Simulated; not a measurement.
# BaTiO3, a composed functional: a self-consistent calculation at fixed positions

Program: an electronic-structure code (development build), plane waves with its own PAW datasets. The cell is strained, with displaced atoms. It was generated, and needn't be a real material.

## Input

Lengths are in Å, energies in eV and positions fractional. Keys for the starting density, mixing and convergence are left out.

```yaml
crystal:
  lattice:
    - [4.169555, -0.087545, 0.047436]
    - [-0.087545, 3.947098, -0.070399]
    - [0.047436, -0.070399, 3.93804]
  atoms:
    - { symbol: Ba, position: [0.503461, 0.506905, 0.499496] }
    - { symbol: Ti, position: [0.996699, 0.988486, 0.997645], spin: 1.0 }
    - { symbol: O, position: [0.498009, 0.997344, 0.992107] }
    - { symbol: O, position: [0.007069, 0.494745, 0.995104] }
    - { symbol: O, position: [0.992756, 0.999969, 0.498382] }
kpoints:
  mp_grid: { grid: [3, 3, 3], shift: [0, 0, 0] }
magnetization:
  spin_polarized: true
scf:
  occupations: { method: fermi_dirac }
hamiltonian:
  pseudopotentials: { kind: paw }
  xc:
    exchange: pbe
    correlation: pbe
    exx: { coeff: 0.139, omega: 0.219 }
basis:
  ecutwfc: 420
```

## Result

The hybrid ran on the mesh above. Its free energy and density were then corrected to a 4×5×5 mesh, by adding the change that a PBE run showed between the two meshes.

- Free energy: -10161.4632 eV per cell, -2032.2926 eV per atom (its zero depends on the PAW datasets)
- Valence electrons: 40
- k-points at the start of the run: 14
- Spin: collinear, with every site's spin moment under 0.01 μB

Electrons near each atom are the smooth valence density's integral over a sphere (radii in Å: Ba 1.40, Ti 1.40, O 0.95). The spheres may overlap, only waves up to 11 Å⁻¹ are summed, and the values aren't ionic charges.

| Atom | Electrons |
|---|---|
| Ba 1 | 7.44 |
| Ti 2 | 11.60 |
| O 3 | 5.69 |
| O 4 | 5.73 |
| O 5 | 5.74 |

Long-wave Fourier components of the smooth valence density, as its integral over the cell times exp(-iG·r), in electrons:

| h k l | d, Å | Re | Im |
|---|---|---|---|
| 1 0 0 | 4.166 | 8.49 | 0.24 |
| 0 1 0 | 3.943 | 8.48 | 0.76 |
| 0 0 1 | 3.935 | 8.48 | 0.47 |
| 1 -1 0 | 2.926 | 5.76 | 0.27 |
| 1 0 1 | 2.893 | 5.67 | -0.40 |
| 0 1 -1 | 2.835 | 5.47 | 0.14 |
| 1 0 -1 | 2.829 | 5.47 | -0.36 |
| 1 1 0 | 2.804 | 5.36 | 0.56 |
| 0 1 1 | 2.738 | 5.17 | 0.43 |
| 1 -1 1 | 2.397 | -7.56 | -0.47 |
| 1 -1 -1 | 2.303 | -7.04 | 0.05 |
| 1 1 -1 | 2.295 | -7.01 | 0.66 |
| 1 1 1 | 2.273 | -6.90 | 0.15 |
| 2 0 0 | 2.083 | 15.8 | 0.25 |

This state isn't known to be the ground state.
